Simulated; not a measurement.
# PdO2Pt2, HSE06: a self-consistent calculation at fixed positions

Program: an electronic-structure code (development build), plane waves with its own PAW datasets. The cell is a known structure type with other elements put in, at an estimated volume. It was generated, and needn't be a real material.

## Input

Lengths are in Å, energies in eV and positions fractional. Keys for the starting density, mixing and convergence are left out.

```yaml
crystal:
  lattice:
    - [0.0, 2.90653636, 0.0]
    - [4.40152767, 0.0, 0.0]
    - [2.20076384, 1.45326868, -4.78185536]
  atoms:
    - { symbol: Pd, position: [0.0, 0.0, 0.0], spin: 1.0 }
    - { symbol: O, position: [0.3627, 0.8627, 0.2746], spin: 0.0 }
    - { symbol: O, position: [0.6373, 0.1373, 0.7254], spin: 0.0 }
    - { symbol: Pt, position: [0.35758, 0.35758, 0.28484], spin: 0.0 }
    - { symbol: Pt, position: [0.64242, 0.64242, 0.71516], spin: 0.0 }
kpoints:
  mp_grid: { grid: [4, 3, 2], shift: [0, 0, 0] }
magnetization:
  spin_polarized: true
scf:
  occupations: { method: fermi_dirac }
hamiltonian:
  pseudopotentials: { kind: paw }
  xc: hse06
basis:
  ecutwfc: 420
```

## Result

The hybrid ran on the mesh above. Its free energy and density were then corrected to a 6×5×4 mesh, by adding the change that a PBE run showed between the two meshes.

- Free energy: -33152.9989 eV per cell, -6630.5998 eV per atom (its zero depends on the PAW datasets)
- Valence electrons: 66
- k-points at the start of the run: 14
- Spin: collinear
- Total spin moment of the cell: about 0.2 μB

Electrons near each atom are the smooth valence density's integral over a sphere (radii in Å: Pd 1.40, O 0.95, Pt 1.40). The spheres may overlap, only waves up to 11 Å⁻¹ are summed, and the values aren't ionic charges. The spin moments are the program's own, from other spheres that don't overlap.

| Atom | Electrons | Spin moment, μB |
|---|---|---|
| Pd 1 | 18.04 | 0.00 |
| O 2 | 5.73 | 0.00 |
| O 3 | 5.73 | 0.00 |
| Pt 4 | 16.87 | 0.08 |
| Pt 5 | 16.87 | 0.08 |

Long-wave Fourier components of the smooth valence density, as its integral over the cell times exp(-iG·r), in electrons:

| h k l | d, Å | Re | Im |
|---|---|---|---|
| 0 0 1 | 4.782 | 7.04 | 0.00 |
| 0 1 0 | 3.998 | 3.47 | 0.00 |
| 0 1 1 | 3.998 | 3.47 | 0.00 |
| 1 0 0 | 2.781 | -7.03 | 0.00 |
| 1 0 1 | 2.781 | -7.03 | 0.00 |
| 0 1 -1 | 2.582 | 20.1 | 0.00 |
| 0 1 2 | 2.582 | 20.1 | 0.00 |
| 1 1 1 | 2.425 | 19.2 | 0.00 |
| 1 -1 0 | 2.425 | 19.2 | 0.00 |
| 0 0 2 | 2.391 | -12.8 | 0.00 |
| 0 2 1 | 2.201 | 30.3 | 0.00 |
| 1 1 0 | 2.163 | 6.25 | 0.00 |
| 1 1 2 | 2.163 | 6.24 | 0.00 |
| 1 -1 1 | 2.163 | 6.24 | 0.00 |

This state isn't known to be the ground state.
